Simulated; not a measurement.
# Hf4Si4In4, PBE: a self-consistent calculation at fixed positions

Program: an electronic-structure code (development build), plane waves with its own PAW datasets. The cell is a known structure type with other elements put in, then strained and with its atoms displaced. It was generated, and needn't be a real material.

## Input

Lengths are in Å, energies in eV and positions fractional. Keys for the starting density, mixing and convergence are left out.

```yaml
crystal:
  lattice:
    - [6.96741, -0.136203, -0.045061]
    - [-0.080312, 4.062798, -0.054638]
    - [-0.051885, -0.106695, 7.665009]
  atoms:
    - { symbol: Hf, position: [0.008682, 0.23148, 0.174154] }
    - { symbol: Hf, position: [0.501168, 0.759365, 0.705485] }
    - { symbol: Hf, position: [0.491821, 0.22808, 0.318155] }
    - { symbol: Hf, position: [0.979981, 0.734992, 0.803305] }
    - { symbol: Si, position: [0.749558, 0.258025, 0.643407] }
    - { symbol: Si, position: [0.720392, 0.766154, 0.153825] }
    - { symbol: Si, position: [0.27693, 0.238708, 0.887784] }
    - { symbol: Si, position: [0.241966, 0.779286, 0.369589] }
    - { symbol: In, position: [0.133814, 0.274469, 0.560547] }
    - { symbol: In, position: [0.364578, 0.735049, 0.052577] }
    - { symbol: In, position: [0.648611, 0.213794, 0.907127] }
    - { symbol: In, position: [0.880208, 0.775024, 0.452805] }
kpoints:
  mp_grid: { grid: [3, 5, 3], shift: [0.0, 0.5, 0.5] }
magnetization:
  spin_polarized: false
scf:
  occupations: { method: fermi_dirac }
  lower_state_search: "off"
hamiltonian:
  pseudopotentials: { kind: paw }
  xc: pbe
basis:
  ecutwfc: 420
```

## Result

- Free energy: -87815.5632 eV per cell, -7317.9636 eV per atom (its zero depends on the PAW datasets)
- Energy extrapolated to zero smearing: -87815.4597 eV per cell
- Valence electrons: 172
- k-points at the start of the run: 23
- Spin: not polarised

Electrons near each atom are the smooth valence density's integral over a sphere (radii in Å: Hf 1.40, Si 1.40, In 1.40). The spheres may overlap, only waves up to 11 Å⁻¹ are summed, and the values aren't ionic charges.

| Atom | Electrons |
|---|---|
| Hf 1 | 23.93 |
| Hf 2 | 24.16 |
| Hf 3 | 24.02 |
| Hf 4 | 24.02 |
| Si 5 | 3.96 |
| Si 6 | 3.52 |
| Si 7 | 3.66 |
| Si 8 | 3.66 |
| In 9 | 11.86 |
| In 10 | 11.99 |
| In 11 | 12.13 |
| In 12 | 11.92 |

Long-wave Fourier components of the smooth valence density, as its integral over the cell times exp(-iG·r), in electrons:

| h k l | d, Å | Re | Im |
|---|---|---|---|
| 0 0 1 | 7.662 | 1.17 | 5.81 |
| 1 0 0 | 6.963 | 0.48 | 0.54 |
| 1 0 -1 | 5.189 | 13.9 | 1.32 |
| 1 0 1 | 5.117 | -0.82 | -0.48 |
| 0 1 0 | 4.059 | 6.42 | 0.39 |
| 0 0 2 | 3.831 | -33.4 | 2.34 |
| 0 1 -1 | 3.629 | 53.1 | 5.65 |
| 1 -1 0 | 3.569 | -0.45 | 3.63 |
| 0 1 1 | 3.546 | -52.9 | -4.32 |
| 2 0 0 | 3.481 | 65.1 | 4.49 |
| 1 1 0 | 3.448 | -7.34 | 2.87 |
| 1 0 -2 | 3.377 | 18.9 | 5.60 |
| 1 0 2 | 3.337 | -7.66 | -13.3 |
| 1 -1 1 | 3.257 | -16.9 | 2.57 |

This state isn't known to be the ground state.
